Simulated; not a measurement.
# Si8Ir6La2, r2SCAN: a self-consistent calculation at fixed positions

Program: an electronic-structure code (development build), plane waves with its own PAW datasets. The cell is a known structure type with other elements put in, at an estimated volume. It was generated, and needn't be a real material.

## Input

Lengths are in Å, energies in eV and positions fractional. Keys for the starting density, mixing and convergence are left out.

```yaml
crystal:
  lattice:
    - [8.68802, 0.0, 0.0]
    - [-4.34401, 7.524048, 0.0]
    - [0.0, 0.0, 3.947223]
  atoms:
    - { symbol: Si, position: [0.406, 0.46, 0.25] }
    - { symbol: Si, position: [0.946, 0.406, 0.75] }
    - { symbol: Si, position: [0.54, 0.946, 0.25] }
    - { symbol: Si, position: [0.594, 0.54, 0.75] }
    - { symbol: Si, position: [0.054, 0.594, 0.25] }
    - { symbol: Si, position: [0.46, 0.054, 0.75] }
    - { symbol: Ir, position: [0.0753, 0.3273, 0.25] }
    - { symbol: Ir, position: [0.748, 0.0753, 0.75] }
    - { symbol: Ir, position: [0.6727, 0.748, 0.25] }
    - { symbol: Ir, position: [0.9247, 0.6727, 0.75] }
    - { symbol: Ir, position: [0.252, 0.9247, 0.25] }
    - { symbol: Ir, position: [0.3273, 0.252, 0.75] }
    - { symbol: La, position: [0.6667, 0.3333, 0.25] }
    - { symbol: La, position: [0.3334, 0.6667, 0.75] }
    - { symbol: Si, position: [0.0, 0.0, 0.0] }
    - { symbol: Si, position: [0.0, 0.0, 0.5] }
kpoints:
  mp_grid: { grid: [3, 3, 5], shift: [0.0, 0.0, 0.5] }
magnetization:
  spin_polarized: false
scf:
  occupations: { method: methfessel_paxton, width: 0.1618 }
  lower_state_search: "off"
hamiltonian:
  pseudopotentials: { kind: paw }
  xc: r2scan
basis:
  ecutwfc: 500
```

## Result

- Free energy: -89338.7170 eV per cell, -5583.6698 eV per atom (its zero depends on the PAW datasets)
- Energy extrapolated to zero smearing: -89338.7195 eV per cell
- Valence electrons: 156
- k-points at the start of the run: 15
- Spin: not polarised

Electrons near each atom are the smooth valence density's integral over a sphere (radii in Å: Si 1.40, Ir 1.40, La 1.40). The spheres may overlap, only waves up to 11 Å⁻¹ are summed, and the values aren't ionic charges.

| Atom | Electrons |
|---|---|
| Si 1 | 3.96 |
| Si 2 | 3.96 |
| Si 3 | 3.96 |
| Si 4 | 3.96 |
| Si 5 | 3.96 |
| Si 6 | 3.96 |
| Ir 7 | 16.06 |
| Ir 8 | 16.06 |
| Ir 9 | 16.06 |
| Ir 10 | 16.06 |
| Ir 11 | 16.06 |
| Ir 12 | 16.06 |
| La 13 | 8.45 |
| La 14 | 8.45 |
| Si 15 | 4.18 |
| Si 16 | 4.18 |

Long-wave Fourier components of the smooth valence density, as its integral over the cell times exp(-iG·r), in electrons:

| h k l | d, Å | Re | Im |
|---|---|---|---|
| 0 1 0 | 7.524 | 4.55 | 0.00 |
| 1 0 0 | 7.524 | 4.55 | 0.00 |
| 1 -1 0 | 7.524 | 4.55 | 0.00 |
| 1 1 0 | 4.344 | -19.3 | 0.00 |
| 1 -2 0 | 4.344 | -19.3 | 0.00 |
| 2 -1 0 | 4.344 | -19.3 | -0.01 |
| 0 2 0 | 3.762 | -18.3 | 0.00 |
| 2 0 0 | 3.762 | -18.3 | 0.00 |
| 2 -2 0 | 3.762 | -18.3 | 0.00 |
| 0 1 1 | 3.495 | 6.22 | 0.00 |
| 0 1 -1 | 3.495 | -6.22 | 0.00 |
| 1 0 1 | 3.495 | -6.23 | 0.00 |
| 1 0 -1 | 3.495 | 6.23 | 0.00 |
| 1 -1 1 | 3.495 | 6.23 | 0.00 |

This state isn't known to be the ground state.
